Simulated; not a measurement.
# Tl6Pr2, PBE: a self-consistent calculation at fixed positions

Program: an electronic-structure code (development build), plane waves with its own PAW datasets. The cell is strained, with displaced atoms. It was generated, and needn't be a real material.

## Input

Lengths are in Å, energies in eV and positions fractional. Keys for the starting density, mixing and convergence are left out.

```yaml
crystal:
  lattice:
    - [9.594444, 0.062371, 0.01226]
    - [0.031185, 4.791356, 0.000536]
    - [0.00613, 0.000536, 4.751998]
  atoms:
    - { symbol: Tl, position: [0.998318, 0.500442, 0.51249] }
    - { symbol: Tl, position: [0.502862, 0.516731, 0.508315] }
    - { symbol: Tl, position: [0.251924, 0.000967, 0.491525] }
    - { symbol: Tl, position: [0.746676, 0.022414, 0.494243] }
    - { symbol: Tl, position: [0.242086, 0.489089, 0.955477] }
    - { symbol: Tl, position: [0.75279, 0.501015, 0.013038] }
    - { symbol: Pr, position: [0.994831, 0.000549, 0.028359] }
    - { symbol: Pr, position: [0.501135, 0.9897, 0.001976] }
kpoints:
  mp_grid: { grid: [2, 4, 4], shift: [0.5, 0.5, 0.0] }
magnetization:
  spin_polarized: true
scf:
  occupations: { method: fermi_dirac }
hamiltonian:
  pseudopotentials: { kind: paw }
  xc: pbe
basis:
  ecutwfc: 420
```

## Result

- Free energy: -82536.2333 eV per cell, -10317.0292 eV per atom (its zero depends on the PAW datasets)
- Energy extrapolated to zero smearing: -82536.0307 eV per cell
- Valence electrons: 104
- k-points at the start of the run: 16
- Spin: collinear
- Total spin moment of the cell: about 4.9 μB

Electrons near each atom are the smooth valence density's integral over a sphere (radii in Å: Tl 1.40, Pr 1.40). The spheres may overlap, only waves up to 11 Å⁻¹ are summed, and the values aren't ionic charges. The spin moments are the program's own, from other spheres that don't overlap.

| Atom | Electrons | Spin moment, μB |
|---|---|---|
| Tl 1 | 11.34 | 0.01 |
| Tl 2 | 11.33 | 0.02 |
| Tl 3 | 11.33 | 0.01 |
| Tl 4 | 11.34 | 0.02 |
| Tl 5 | 11.33 | 0.01 |
| Tl 6 | 11.34 | 0.01 |
| Pr 7 | 10.46 | 2.23 |
| Pr 8 | 10.45 | 2.24 |

Long-wave Fourier components of the smooth valence density, as its integral over the cell times exp(-iG·r), in electrons:

| h k l | d, Å | Re | Im |
|---|---|---|---|
| 1 0 0 | 9.594 | 0.41 | 0.83 |
| 2 0 0 | 4.797 | -1.76 | -0.50 |
| 0 1 0 | 4.791 | -1.84 | -0.44 |
| 0 0 1 | 4.752 | -2.30 | 0.60 |
| 1 1 0 | 4.309 | -0.44 | -1.59 |
| 1 -1 0 | 4.264 | -1.49 | 1.47 |
| 1 0 1 | 4.263 | 3.97 | -0.60 |
| 1 0 -1 | 4.254 | -2.38 | 1.40 |
| 2 1 0 | 3.412 | -2.59 | 3.70 |
| 2 0 1 | 3.380 | -2.01 | -0.92 |
| 0 1 1 | 3.374 | -2.29 | -4.21 |
| 0 1 -1 | 3.374 | -2.42 | 4.68 |
| 2 0 -1 | 3.372 | -2.64 | 1.12 |
| 2 -1 0 | 3.368 | -2.51 | -2.04 |

This state isn't known to be the ground state. An open f shell has many self-consistent states, and a run often ends in a higher one.
